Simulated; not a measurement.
# Hg2C4N4, r2SCAN: a self-consistent calculation at fixed positions

Program: an electronic-structure code (development build), plane waves with its own PAW datasets. The cell is a known structure type with other elements put in, then strained and with its atoms displaced. It was generated, and needn't be a real material.

## Input

Lengths are in Å, energies in eV and positions fractional. Keys for the starting density, mixing and convergence are left out.

```yaml
crystal:
  lattice:
    - [6.435426, -0.002015, -0.005184]
    - [-0.002015, 6.529662, 0.030074]
    - [-0.005184, 0.030074, 6.426656]
  atoms:
    - { symbol: Hg, position: [0.497357, 0.501564, 0.513865] }
    - { symbol: C, position: [0.192099, 0.198286, 0.182724] }
    - { symbol: C, position: [0.194093, 0.807476, 0.799487] }
    - { symbol: C, position: [0.814629, 0.806798, 0.189148] }
    - { symbol: C, position: [0.808569, 0.188144, 0.797028] }
    - { symbol: Hg, position: [0.999872, 0.990618, 0.997055] }
    - { symbol: "N", position: [0.305274, 0.286853, 0.303534] }
    - { symbol: "N", position: [0.294068, 0.692469, 0.705595] }
    - { symbol: "N", position: [0.696186, 0.693416, 0.284745] }
    - { symbol: "N", position: [0.695041, 0.308732, 0.699598] }
kpoints:
  mp_grid: { grid: [3, 3, 3], shift: [0.0, 0.0, 0.5] }
magnetization:
  spin_polarized: false
scf:
  occupations: { method: fermi_dirac }
  lower_state_search: "off"
hamiltonian:
  pseudopotentials: { kind: paw }
  xc: r2scan
basis:
  ecutwfc: 500
```

## Result

- Free energy: -30193.9332 eV per cell, -3019.3933 eV per atom (its zero depends on the PAW datasets)
- Energy extrapolated to zero smearing: -30193.9332 eV per cell
- Valence electrons: 76
- k-points at the start of the run: 14
- Spin: not polarised

Electrons near each atom are the smooth valence density's integral over a sphere (radii in Å: Hg 1.40, C 1.06, N 1.02). The spheres may overlap, only waves up to 11 Å⁻¹ are summed, and the values aren't ionic charges.

| Atom | Electrons |
|---|---|
| Hg 1 | 18.49 |
| C 2 | 4.35 |
| C 3 | 4.56 |
| C 4 | 4.35 |
| C 5 | 4.24 |
| Hg 6 | 18.86 |
| N 7 | 5.18 |
| N 8 | 5.33 |
| N 9 | 5.15 |
| N 10 | 5.17 |

Long-wave Fourier components of the smooth valence density, as the integral over the cell of the density times exp(-iG·r), in electrons:

| h k l | d, Å | Re | Im |
|---|---|---|---|
| 0 1 0 | 6.529 | -1.00 | 1.04 |
| 1 0 0 | 6.435 | -0.75 | -0.45 |
| 0 0 1 | 6.426 | -0.24 | 2.02 |
| 0 1 1 | 4.602 | 34.7 | 0.00 |
| 1 -1 0 | 4.585 | 35.3 | -1.28 |
| 1 1 0 | 4.582 | 35.0 | 1.12 |
| 0 1 -1 | 4.559 | 34.8 | 2.72 |
| 1 0 -1 | 4.551 | 34.5 | 1.30 |
| 1 0 1 | 4.544 | 35.1 | -0.44 |
| 1 -1 -1 | 3.746 | 1.15 | 19.6 |
| 1 1 1 | 3.740 | -0.91 | 24.4 |
| 1 1 -1 | 3.721 | 0.16 | -23.2 |
| 1 -1 1 | 3.719 | 0.29 | -21.4 |
| 0 2 0 | 3.265 | 8.08 | 0.64 |

This state isn't known to be the ground state.
